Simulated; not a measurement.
# Sc2Ge2Au2, PBE0: a self-consistent calculation at fixed positions

Program: an electronic-structure code (development build), plane waves with its own PAW datasets. The cell is strained, with displaced atoms. It was generated, and needn't be a real material.

## Input

Lengths are in Å, energies in eV and positions fractional. Keys for the starting density, mixing and convergence are left out.

```yaml
crystal:
  lattice:
    - [2.141576, 3.582899, -0.107255]
    - [-2.232674, 3.635494, -0.188346]
    - [0.128856, -0.27119, 6.811483]
  atoms:
    - { symbol: Sc, position: [0.017387, 0.028498, 0.000822] }
    - { symbol: Sc, position: [0.030051, 0.947151, 0.498877] }
    - { symbol: Ge, position: [0.329983, 0.322932, 0.302415] }
    - { symbol: Ge, position: [0.691953, 0.668351, 0.811196] }
    - { symbol: Au, position: [0.306855, 0.331194, 0.685297] }
    - { symbol: Au, position: [0.659053, 0.634097, 0.191546] }
kpoints:
  mp_grid: { grid: [3, 3, 2], shift: [0, 0, 0] }
magnetization:
  spin_polarized: false
scf:
  occupations: { method: fermi_dirac, width: 0.0205 }
hamiltonian:
  pseudopotentials: { kind: paw }
  xc: pbe0
basis:
  ecutwfc: 420
```

## Result

The hybrid ran on the mesh above. Its free energy and density were then corrected to a 5×5×3 mesh, by adding the change that a PBE run showed between the two meshes.

- Free energy: -39166.7322 eV per cell, -6527.7887 eV per atom (its zero depends on the PAW datasets)
- Valence electrons: 88
- k-points at the start of the run: 10
- Spin: not polarised

Electrons near each atom are the smooth valence density's integral over a sphere (radii in Å: Sc 1.40, Ge 1.40, Au 1.40). The spheres may overlap, only waves up to 11 Å⁻¹ are summed, and the values aren't ionic charges.

| Atom | Electrons |
|---|---|
| Sc 1 | 9.59 |
| Sc 2 | 9.58 |
| Ge 3 | 13.32 |
| Ge 4 | 13.27 |
| Au 5 | 18.17 |
| Au 6 | 18.22 |

Long-wave Fourier components of the smooth valence density, as the integral over the cell of the density times exp(-iG·r), in electrons:

| h k l | d, Å | Re | Im |
|---|---|---|---|
| 0 0 1 | 6.791 | 0.04 | -0.61 |
| 0 1 0 | 3.774 | -11.9 | -0.93 |
| 1 0 0 | 3.700 | -6.74 | -2.91 |
| 1 1 0 | 3.600 | -11.2 | -3.21 |
| 0 1 -1 | 3.406 | -2.97 | 9.06 |
| 0 0 2 | 3.396 | -20.3 | -4.49 |
| 1 1 -1 | 3.291 | 6.34 | -11.8 |
| 1 0 -1 | 3.264 | -3.88 | 12.0 |
| 1 0 1 | 3.235 | 2.97 | 18.9 |
| 0 1 1 | 3.201 | 1.19 | 12.2 |
| 1 1 1 | 3.080 | -3.34 | -20.7 |
| 0 1 -2 | 2.621 | 27.3 | -0.70 |
| 1 1 -2 | 2.575 | 25.8 | 0.83 |
| 1 0 -2 | 2.515 | 24.3 | -2.47 |

This state isn't known to be the ground state.
